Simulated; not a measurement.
# O3LaV, a composed functional: a self-consistent calculation at fixed positions

Program: an electronic-structure code (development build), plane waves with its own PAW datasets. The cell matches entry 4124856 of the Crystallography Open Database, at 1.033 times its volume per atom.

## Input

Lengths are in Å, energies in eV and positions fractional. Keys for the starting density, mixing and convergence are left out.

```yaml
crystal:
  lattice:
    - [3.952835, 0.0, 0.0]
    - [0.0, 3.952835, 0.0]
    - [0.0, 0.0, 3.952835]
  atoms:
    - { symbol: O, position: [0.5, 0.5, 0.0] }
    - { symbol: O, position: [0.0, 0.5, 0.5] }
    - { symbol: O, position: [0.5, 0.0, 0.5] }
    - { symbol: La, position: [0.0, 0.0, 0.0] }
    - { symbol: V, position: [0.5, 0.5, 0.5] }
kpoints:
  mp_grid: { grid: [5, 5, 5], shift: [0.0, 0.0, 0.0] }
magnetization:
  spin_polarized: false
scf:
  occupations: { method: methfessel_paxton, width: 0.0421 }
  lower_state_search: "off"
hamiltonian:
  pseudopotentials: { kind: paw }
  xc:
    exchange: { pbe: { weight: 1.0, kappa: 1.054, mu: 0.2128 } }
    correlation: pbe
basis:
  ecutwfc: 420
```

## Result

- Free energy: -10869.7068 eV per cell, -2173.9414 eV per atom (its zero depends on the PAW datasets)
- Energy extrapolated to zero smearing: -10869.7062 eV per cell
- Valence electrons: 42
- k-points at the start of the run: 10
- Spin: not polarised

Electrons near each atom are the smooth valence density's integral over a sphere (radii in Å: O 0.95, La 1.40, V 1.40). The spheres may overlap, only waves up to 11 Å⁻¹ are summed, and the values aren't ionic charges.

| Atom | Electrons |
|---|---|
| O 1 | 5.70 |
| O 2 | 5.70 |
| O 3 | 5.70 |
| La 4 | 8.10 |
| V 5 | 13.15 |

Long-wave Fourier components of the smooth valence density, as the integral over the cell of the density times exp(-iG·r), in electrons:

| h k l | d, Å | Re | Im |
|---|---|---|---|
| 0 0 1 | 3.953 | -9.06 | 0.00 |
| 0 1 0 | 3.953 | -9.06 | 0.00 |
| 1 0 0 | 3.953 | -9.06 | 0.00 |
| 0 1 1 | 2.795 | 7.10 | 0.00 |
| 0 1 -1 | 2.795 | 7.10 | 0.00 |
| 1 0 1 | 2.795 | 7.10 | 0.00 |
| 1 0 -1 | 2.795 | 7.10 | 0.00 |
| 1 1 0 | 2.795 | 7.10 | 0.00 |
| 1 -1 0 | 2.795 | 7.10 | 0.00 |
| 1 1 1 | 2.282 | 6.38 | 0.00 |
| 1 1 -1 | 2.282 | 6.38 | 0.00 |
| 1 -1 1 | 2.282 | 6.38 | 0.00 |
| 1 -1 -1 | 2.282 | 6.38 | 0.00 |
| 0 0 2 | 1.976 | 15.8 | 0.00 |

This state isn't known to be the ground state.
